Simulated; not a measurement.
# Sn2Sc, PBE: a self-consistent calculation at fixed positions

Program: an electronic-structure code (development build), plane waves with its own PAW datasets. The cell is a crystal's, with a point defect. It was generated, and needn't be a real material.

## Input

Lengths are in Å, energies in eV and positions fractional. Keys for the starting density, mixing and convergence are left out.

```yaml
crystal:
  lattice:
    - [4.324619, 0.055421, -0.038125]
    - [0.055421, 4.296441, 0.052448]
    - [-0.038125, 0.052448, 4.360086]
  atoms:
    - { symbol: Sn, position: [0.966851, 0.482645, 0.484945] }
    - { symbol: Sn, position: [0.499577, 0.522645, 0.970507] }
    - { symbol: Sc, position: [0.975856, 0.037867, 0.951153] }
kpoints:
  mp_grid: { grid: [4, 4, 4], shift: [0.5, 0.5, 0.0] }
magnetization:
  spin_polarized: false
scf:
  occupations: { method: fermi_dirac, width: 0.0111 }
  lower_state_search: "off"
hamiltonian:
  pseudopotentials: { kind: paw }
  xc: pbe
basis:
  ecutwfc: 420
```

## Result

- Free energy: -14185.0284 eV per cell, -4728.3428 eV per atom (its zero depends on the PAW datasets)
- Energy extrapolated to zero smearing: -14185.0273 eV per cell
- Valence electrons: 39
- k-points at the start of the run: 32
- Spin: not polarised

Electrons near each atom are the smooth valence density's integral over a sphere (radii in Å: Sn 1.40, Sc 1.40). The spheres may overlap, only waves up to 11 Å⁻¹ are summed, and the values aren't ionic charges.

| Atom | Electrons |
|---|---|
| Sn 1 | 12.34 |
| Sn 2 | 12.32 |
| Sc 3 | 9.51 |

Long-wave Fourier components of the smooth valence density, as the integral over the cell of the density times exp(-iG·r), in electrons:

| h k l | d, Å | Re | Im |
|---|---|---|---|
| 0 0 1 | 4.359 | 7.58 | 3.40 |
| 1 0 0 | 4.323 | 7.72 | 3.37 |
| 0 1 0 | 4.294 | -12.8 | -1.58 |
| 1 0 -1 | 3.097 | -10.2 | -0.43 |
| 0 1 1 | 3.097 | 6.23 | 1.76 |
| 1 1 0 | 3.087 | 6.69 | -4.35 |
| 1 0 1 | 3.042 | -10.3 | -1.15 |
| 0 1 -1 | 3.022 | 5.74 | -0.51 |
| 1 -1 0 | 3.008 | 5.66 | 2.78 |
| 1 1 1 | 2.525 | 18.5 | 4.27 |
| 1 1 -1 | 2.514 | 18.1 | -2.72 |
| 1 -1 -1 | 2.511 | 19.0 | 0.19 |
| 1 -1 1 | 2.442 | 16.7 | 6.74 |
| 0 0 2 | 2.179 | 14.9 | 5.88 |

This state isn't known to be the ground state.
